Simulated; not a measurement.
# F6Rb2Co, a composed functional: a self-consistent calculation at fixed positions

Program: an electronic-structure code (development build), plane waves with its own PAW datasets. The cell is a slab in vacuum. It was generated, and needn't be a real material.

## Input

Lengths are in Å, energies in eV and positions fractional. Keys for the starting density, mixing and convergence are left out.

```yaml
crystal:
  lattice:
    - [6.192664, 0.0, 0.0]
    - [-2.725862, 5.190376, 0.0]
    - [0.0, 0.0, 19.44516095]
  atoms:
    - { symbol: F, position: [0.959511, 0.021774, 0.55066429] }
    - { symbol: F, position: [0.969436, 0.420143, 0.55107832] }
    - { symbol: F, position: [0.70072, 0.292141, 0.45194202] }
    - { symbol: F, position: [0.695132, 0.898403, 0.45181283] }
    - { symbol: F, position: [0.572014, 0.029276, 0.55445274] }
    - { symbol: F, position: [0.096192, 0.295274, 0.45234281] }
    - { symbol: Rb, position: [0.168734, 0.831516, 0.43712675] }
    - { symbol: Rb, position: [0.494382, 0.492422, 0.56287325] }
    - { symbol: Co, position: [0.830609, 0.154856, 0.50292578] }
kpoints:
  mp_grid: { grid: [4, 4, 1], shift: [0.0, 0.5, 0.0] }
magnetization:
  spin_polarized: false
scf:
  occupations: { method: fermi_dirac }
  lower_state_search: "off"
hamiltonian:
  pseudopotentials: { kind: paw }
  xc: { exchange: r2scan, correlation: pbe }
efield:
  axis: 3
  dipole_correction: true
basis:
  ecutwfc: 500
```

## Result

- Free energy: -16548.8938 eV per cell, -1838.7660 eV per atom (its zero depends on the PAW datasets)
- Energy extrapolated to zero smearing: -16548.7631 eV per cell
- Valence electrons: 77
- k-points at the start of the run: 8
- Spin: not polarised

Electrons near each atom are the smooth valence density's integral over a sphere (radii in Å: F 0.96, Rb 1.40, Co 1.39). The spheres may overlap, only waves up to 11 Å⁻¹ are summed, and the values aren't ionic charges.

| Atom | Electrons |
|---|---|
| F 1 | 6.85 |
| F 2 | 6.83 |
| F 3 | 6.81 |
| F 4 | 6.83 |
| F 5 | 6.79 |
| F 6 | 6.78 |
| Rb 7 | 7.46 |
| Rb 8 | 7.46 |
| Co 9 | 20.90 |

Long-wave Fourier components of the smooth valence density, as its integral over the cell times exp(-iG·r), in electrons:

| h k l | d, Å | Re | Im |
|---|---|---|---|
| 0 0 1 | 19.445 | -72.9 | 0.82 |
| 0 0 2 | 9.723 | 61.3 | -1.45 |
| 0 0 3 | 6.482 | -44.8 | 1.74 |
| 1 0 0 | 5.483 | 12.0 | 21.6 |
| 1 0 1 | 5.277 | -13.4 | -23.2 |
| 1 0 -1 | 5.277 | -10.2 | -19.3 |
| 0 1 0 | 5.190 | 13.9 | -20.8 |
| 1 -1 0 | 5.150 | -11.6 | 22.7 |
| 0 1 1 | 5.015 | -12.0 | 18.8 |
| 0 1 -1 | 5.015 | -15.2 | 22.1 |
| 1 -1 1 | 4.978 | 9.67 | -20.4 |
| 1 -1 -1 | 4.978 | 13.0 | -24.2 |
| 0 0 4 | 4.861 | 26.3 | -1.64 |
| 1 0 2 | 4.776 | 14.1 | 23.3 |

This state isn't known to be the ground state.
